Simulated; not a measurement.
# Sn2S2Ni3, PBE: a self-consistent calculation at fixed positions

Program: an electronic-structure code (development build), plane waves with its own PAW datasets. The cell is strained, with displaced atoms. It was generated, and needn't be a real material.

## Input

Lengths are in Å, energies in eV and positions fractional. Keys for the starting density, mixing and convergence are left out.

```yaml
crystal:
  lattice:
    - [2.76714, 1.612209, 4.476844]
    - [-2.770579, 1.610599, 4.479558]
    - [-0.003114, -3.278071, 4.498018]
  atoms:
    - { symbol: Sn, position: [0.4883, 0.501294, 0.525422] }
    - { symbol: S, position: [0.224563, 0.236323, 0.207366] }
    - { symbol: S, position: [0.812462, 0.7648, 0.78584] }
    - { symbol: Ni, position: [0.523426, 0.483404, 0.002204] }
    - { symbol: Ni, position: [0.974697, 0.520515, 0.497239] }
    - { symbol: Ni, position: [0.496773, 0.996744, 0.498289] }
    - { symbol: Sn, position: [0.982937, 0.030015, 0.010117] }
kpoints:
  mp_grid: { grid: [4, 4, 4], shift: [0.5, 0.5, 0.0] }
magnetization:
  spin_polarized: false
scf:
  occupations: { method: fermi_dirac, width: 0.0195 }
  lower_state_search: "off"
hamiltonian:
  pseudopotentials: { kind: paw }
  xc: pbe
basis:
  ecutwfc: 420
```

## Result

- Free energy: -31373.9815 eV per cell, -4481.9974 eV per atom (its zero depends on the PAW datasets)
- Energy extrapolated to zero smearing: -31373.9788 eV per cell
- Valence electrons: 94
- k-points at the start of the run: 32
- Spin: not polarised

Electrons near each atom are the smooth valence density's integral over a sphere (radii in Å: Sn 1.40, S 1.32, Ni 1.38). The spheres may overlap, only waves up to 11 Å⁻¹ are summed, and the values aren't ionic charges.

| Atom | Electrons |
|---|---|
| Sn 1 | 12.16 |
| S 2 | 5.47 |
| S 3 | 5.41 |
| Ni 4 | 17.89 |
| Ni 5 | 17.88 |
| Ni 6 | 17.73 |
| Sn 7 | 12.18 |

Long-wave Fourier components of the smooth valence density, as its integral over the cell times exp(-iG·r), in electrons:

| h k l | d, Å | Re | Im |
|---|---|---|---|
| 0 0 1 | 4.607 | -13.6 | 0.40 |
| 0 1 0 | 4.531 | -15.0 | -1.19 |
| 1 0 0 | 4.530 | -13.6 | 4.61 |
| 1 1 1 | 4.485 | 42.3 | 0.62 |
| 1 1 0 | 3.940 | -2.33 | -1.07 |
| 0 1 1 | 3.927 | -2.87 | -7.76 |
| 1 0 1 | 3.923 | -1.42 | 0.44 |
| 1 0 -1 | 2.810 | 6.54 | 2.44 |
| 0 1 -1 | 2.808 | 6.40 | -3.52 |
| 1 1 2 | 2.782 | 4.59 | -6.30 |
| 1 -1 0 | 2.769 | 6.08 | -4.72 |
| 1 2 1 | 2.754 | 4.86 | -2.24 |
| 2 1 1 | 2.752 | 4.69 | 3.35 |
| 1 1 -1 | 2.402 | 36.4 | -1.49 |

This state isn't known to be the ground state.
